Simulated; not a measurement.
# LiZn17O18, r2SCAN: a self-consistent calculation at fixed positions

Program: an electronic-structure code (development build), plane waves with its own PAW datasets. The cell is a crystal's, with a point defect. It was generated, and needn't be a real material.

## Input

Lengths are in Å, energies in eV and positions fractional. Keys for the starting density, mixing and convergence are left out.

```yaml
crystal:
  lattice:
    - [9.83512767, 0.0, 0.0]
    - [-4.91756383, 8.51747041, 0.0]
    - [0.0, 0.0, 5.29457706]
  atoms:
    - { symbol: Li, position: [0.111111111, 0.888888889, 0.0] }
    - { symbol: Zn, position: [0.111111111, 0.222222222, 0.0] }
    - { symbol: Zn, position: [0.111111111, 0.555555556, 0.0] }
    - { symbol: Zn, position: [0.444444444, 0.888888889, 0.0] }
    - { symbol: Zn, position: [0.444444444, 0.222222222, 0.0] }
    - { symbol: Zn, position: [0.444444444, 0.555555556, 0.0] }
    - { symbol: Zn, position: [0.777777778, 0.888888889, 0.0] }
    - { symbol: Zn, position: [0.777777778, 0.222222222, 0.0] }
    - { symbol: Zn, position: [0.777777778, 0.555555556, 0.0] }
    - { symbol: Zn, position: [0.222222222, 0.777777778, 0.5] }
    - { symbol: Zn, position: [0.222222222, 0.111111111, 0.5] }
    - { symbol: Zn, position: [0.222222222, 0.444444444, 0.5] }
    - { symbol: Zn, position: [0.555555556, 0.777777778, 0.5] }
    - { symbol: Zn, position: [0.555555556, 0.111111111, 0.5] }
    - { symbol: Zn, position: [0.555555556, 0.444444444, 0.5] }
    - { symbol: Zn, position: [0.888888889, 0.777777778, 0.5] }
    - { symbol: Zn, position: [0.888888889, 0.111111111, 0.5] }
    - { symbol: Zn, position: [0.888888889, 0.444444444, 0.5] }
    - { symbol: O, position: [0.111111111, 0.888888889, 0.379], spin: 0.25 }
    - { symbol: O, position: [0.111111111, 0.222222222, 0.379] }
    - { symbol: O, position: [0.111111111, 0.555555556, 0.379] }
    - { symbol: O, position: [0.444444444, 0.888888889, 0.379] }
    - { symbol: O, position: [0.444444444, 0.222222222, 0.379] }
    - { symbol: O, position: [0.444444444, 0.555555556, 0.379] }
    - { symbol: O, position: [0.777777778, 0.888888889, 0.379] }
    - { symbol: O, position: [0.777777778, 0.222222222, 0.379] }
    - { symbol: O, position: [0.777777778, 0.555555556, 0.379] }
    - { symbol: O, position: [0.222222222, 0.777777778, 0.879], spin: 0.25 }
    - { symbol: O, position: [0.222222222, 0.111111111, 0.879], spin: 0.25 }
    - { symbol: O, position: [0.222222222, 0.444444444, 0.879] }
    - { symbol: O, position: [0.555555556, 0.777777778, 0.879] }
    - { symbol: O, position: [0.555555556, 0.111111111, 0.879] }
    - { symbol: O, position: [0.555555556, 0.444444444, 0.879] }
    - { symbol: O, position: [0.888888889, 0.777777778, 0.879], spin: 0.25 }
    - { symbol: O, position: [0.888888889, 0.111111111, 0.879] }
    - { symbol: O, position: [0.888888889, 0.444444444, 0.879] }
kpoints:
  mp_grid: { grid: [2, 2, 4], shift: [0.0, 0.0, 0.5] }
magnetization:
  spin_polarized: true
scf:
  occupations: { method: fermi_dirac }
hamiltonian:
  pseudopotentials: { kind: paw }
  xc: r2scan
basis:
  ecutwfc: 500
```

## Result

- Free energy: -66986.8406 eV per cell, -1860.7456 eV per atom (its zero depends on the PAW datasets)
- Energy extrapolated to zero smearing: -66986.7192 eV per cell
- Valence electrons: 315
- k-points at the start of the run: 4
- Spin: collinear, with every site's spin moment under 0.01 μB

Electrons near each atom are the smooth valence density's integral over a sphere (radii in Å: Li 1.40, Zn 1.40, O 0.95). The spheres may overlap, only waves up to 11 Å⁻¹ are summed, and the values aren't ionic charges.

| Atom | Electrons |
|---|---|
| Li 1 | 3.41 |
| Zn 2 | 11.65 |
| Zn 3 | 11.65 |
| Zn 4 | 11.65 |
| Zn 5 | 11.65 |
| Zn 6 | 11.65 |
| Zn 7 | 11.65 |
| Zn 8 | 11.65 |
| Zn 9 | 11.65 |
| Zn 10 | 11.63 |
| Zn 11 | 11.63 |
| Zn 12 | 11.65 |
| Zn 13 | 11.65 |
| Zn 14 | 11.65 |
| Zn 15 | 11.65 |
| Zn 16 | 11.63 |
| Zn 17 | 11.65 |
| Zn 18 | 11.65 |
| O 19 | 5.67 |
| O 20 | 5.72 |
| O 21 | 5.72 |
| O 22 | 5.72 |
| O 23 | 5.72 |
| O 24 | 5.72 |
| O 25 | 5.72 |
| O 26 | 5.72 |
| O 27 | 5.72 |
| O 28 | 5.67 |
| O 29 | 5.67 |
| O 30 | 5.72 |
| O 31 | 5.72 |
| O 32 | 5.72 |
| O 33 | 5.72 |
| O 34 | 5.67 |
| O 35 | 5.72 |
| O 36 | 5.72 |

Long-wave Fourier components of the smooth valence density, as its integral over the cell times exp(-iG·r), in electrons:

| h k l | d, Å | Re | Im |
|---|---|---|---|
| 0 1 0 | 8.518 | -6.47 | -5.41 |
| 1 0 0 | 8.518 | -6.47 | 5.41 |
| 1 -1 0 | 8.518 | -1.45 | 8.31 |
| 0 0 1 | 5.295 | -7.85 | 0.08 |
| 1 1 0 | 4.918 | -7.76 | 0.00 |
| 1 -2 0 | 4.918 | 3.88 | 6.72 |
| 2 -1 0 | 4.918 | 3.88 | 6.72 |
| 0 1 1 | 4.497 | -5.84 | -4.86 |
| 0 1 -1 | 4.497 | -5.79 | -4.88 |
| 1 0 1 | 4.497 | -5.79 | 4.88 |
| 1 0 -1 | 4.497 | -5.84 | 4.86 |
| 1 -1 1 | 4.497 | -1.28 | 7.48 |
| 1 -1 -1 | 4.497 | -1.33 | 7.45 |
| 0 2 0 | 4.259 | -1.37 | -7.34 |

This state isn't known to be the ground state.
